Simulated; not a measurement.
# Li2K2As6, PBE0: a self-consistent calculation at fixed positions

Program: an electronic-structure code (development build), plane waves with its own PAW datasets. The cell is a known structure type with other elements put in, at an estimated volume. It was generated, and needn't be a real material.

## Input

Lengths are in Å, energies in eV and positions fractional. Keys for the starting density, mixing and convergence are left out.

```yaml
crystal:
  lattice:
    - [6.756091, 0.0, 0.0]
    - [-3.378045, 5.850957, 0.0]
    - [0.0, -3.900634, 6.022243]
  atoms:
    - { symbol: Li, position: [0.2909, 0.5818, 0.8727] }
    - { symbol: Li, position: [0.7909, 0.5818, 0.3727] }
    - { symbol: K, position: [0.0, 0.0, 0.0] }
    - { symbol: K, position: [0.5, 0.0, 0.5] }
    - { symbol: As, position: [0.1244, 0.4923, 0.2247] }
    - { symbol: As, position: [0.7324, 0.8568, 0.2247] }
    - { symbol: As, position: [0.3679, 0.1003, 0.2247] }
    - { symbol: As, position: [0.2324, 0.1003, 0.7247] }
    - { symbol: As, position: [0.8679, 0.4923, 0.7247] }
    - { symbol: As, position: [0.6244, 0.8568, 0.7247] }
kpoints:
  mp_grid: { grid: [2, 2, 2], shift: [0, 0, 0] }
magnetization:
  spin_polarized: false
scf:
  occupations: { method: fermi_dirac }
hamiltonian:
  pseudopotentials: { kind: paw }
  xc: pbe0
basis:
  ecutwfc: 420
```

## Result

The hybrid ran on the mesh above. Its free energy and density were then corrected to a 3×4×3 mesh, by adding the change that a PBE run showed between the two meshes.

- Free energy: -32615.8966 eV per cell, -3261.5897 eV per atom (its zero depends on the PAW datasets)
- Valence electrons: 114
- k-points at the start of the run: 4
- Spin: not polarised

Electrons near each atom are the smooth valence density's integral over a sphere (radii in Å: Li 1.40, K 1.40, As 1.40). The spheres may overlap, only waves up to 11 Å⁻¹ are summed, and the values aren't ionic charges.

| Atom | Electrons |
|---|---|
| Li 1 | 2.61 |
| Li 2 | 2.61 |
| K 3 | 8.44 |
| K 4 | 8.44 |
| As 5 | 13.69 |
| As 6 | 13.69 |
| As 7 | 13.69 |
| As 8 | 13.69 |
| As 9 | 13.69 |
| As 10 | 13.69 |

Long-wave Fourier components of the smooth valence density, as its integral over the cell times exp(-iG·r), in electrons:

| h k l | d, Å | Re | Im |
|---|---|---|---|
| 1 0 -1 | 4.911 | 20.7 | -5.99 |
| 0 1 0 | 4.911 | 20.7 | 5.99 |
| 1 -1 1 | 4.911 | 20.7 | 5.99 |
| 0 1 -2 | 3.575 | 3.56 | 3.26 |
| 1 0 1 | 3.575 | 3.56 | -3.26 |
| 1 -1 -1 | 3.575 | 3.57 | 3.26 |
| 2 -1 0 | 3.378 | -15.0 | 0.00 |
| 1 1 -1 | 3.378 | -15.0 | 0.00 |
| 1 -2 1 | 3.378 | -15.0 | 0.00 |
| 0 0 2 | 3.011 | -46.8 | -15.0 |
| 2 -1 1 | 2.946 | 46.1 | 7.41 |
| 2 -1 -1 | 2.946 | -46.1 | 7.40 |
| 1 1 0 | 2.946 | -46.1 | -7.41 |
| 1 1 -2 | 2.946 | 46.1 | -7.40 |

This state isn't known to be the ground state.
